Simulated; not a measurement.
# Ni8Hf4, PBE: a self-consistent calculation at fixed positions

Program: an electronic-structure code (development build), plane waves with its own PAW datasets. The cell is strained, with displaced atoms. It was generated, and needn't be a real material.

## Input

Lengths are in Å, energies in eV and positions fractional. Keys for the starting density, mixing and convergence are left out.

```yaml
crystal:
  lattice:
    - [-7.045519, 3.502187, 3.493045]
    - [3.535524, -0.010005, 3.528578]
    - [3.517592, 3.483925, 0.007927]
  atoms:
    - { symbol: Ni, position: [0.342835, 0.982032, 0.914957] }
    - { symbol: Ni, position: [0.816267, 0.40932, 0.424128] }
    - { symbol: Ni, position: [0.026046, 0.685859, 0.664501] }
    - { symbol: Ni, position: [0.573071, 0.227438, 0.251116] }
    - { symbol: Ni, position: [0.346105, 0.963627, 0.433265] }
    - { symbol: Ni, position: [0.829138, 0.38533, 0.978724] }
    - { symbol: Ni, position: [0.314512, 0.474036, 0.89342] }
    - { symbol: Ni, position: [0.800694, 0.91019, 0.49655] }
    - { symbol: Hf, position: [0.025865, 0.9543, 0.080175] }
    - { symbol: Hf, position: [0.521724, 0.523456, 0.482195] }
    - { symbol: Hf, position: [0.097707, 0.372271, 0.359592] }
    - { symbol: Hf, position: [0.626349, 0.785785, 0.890401] }
kpoints:
  mp_grid: { grid: [3, 4, 4], shift: [0.5, 0.5, 0.0] }
magnetization:
  spin_polarized: false
scf:
  occupations: { method: fermi_dirac }
  lower_state_search: "off"
hamiltonian:
  pseudopotentials: { kind: paw }
  xc: pbe
basis:
  ecutwfc: 420
```

## Result

- Free energy: -109605.2749 eV per cell, -9133.7729 eV per atom (its zero depends on the PAW datasets)
- Energy extrapolated to zero smearing: -109605.1186 eV per cell
- Valence electrons: 248
- k-points at the start of the run: 24
- Spin: not polarised

Electrons near each atom are the smooth valence density's integral over a sphere (radii in Å: Ni 1.38, Hf 1.40). The spheres may overlap, only waves up to 11 Å⁻¹ are summed, and the values aren't ionic charges.

| Atom | Electrons |
|---|---|
| Ni 1 | 17.67 |
| Ni 2 | 18.23 |
| Ni 3 | 17.91 |
| Ni 4 | 18.35 |
| Ni 5 | 17.94 |
| Ni 6 | 17.97 |
| Ni 7 | 17.76 |
| Ni 8 | 18.04 |
| Hf 9 | 24.09 |
| Hf 10 | 24.08 |
| Hf 11 | 24.08 |
| Hf 12 | 24.24 |

Long-wave Fourier components of the smooth valence density, as its integral over the cell times exp(-iG·r), in electrons:

| h k l | d, Å | Re | Im |
|---|---|---|---|
| 1 0 0 | 8.098 | -1.20 | 10.4 |
| 0 1 0 | 4.251 | -10.8 | 5.69 |
| 1 -1 -1 | 4.248 | 14.8 | -7.26 |
| 0 0 1 | 4.212 | -10.2 | -11.6 |
| 1 -1 0 | 4.070 | 1.64 | -10.0 |
| 0 1 1 | 4.055 | -20.8 | 0.94 |
| 2 0 0 | 4.049 | 16.4 | 3.98 |
| 1 0 -1 | 4.043 | -3.07 | -0.61 |
| 2 -1 -1 | 3.525 | -5.83 | -3.71 |
| 1 1 0 | 3.518 | -3.21 | -15.5 |
| 1 0 1 | 3.491 | 5.51 | -17.9 |
| 2 -1 0 | 3.229 | -12.9 | 1.90 |
| 2 0 -1 | 3.219 | 7.51 | 15.8 |
| 1 1 1 | 3.215 | -0.14 | -21.9 |

This state isn't known to be the ground state.
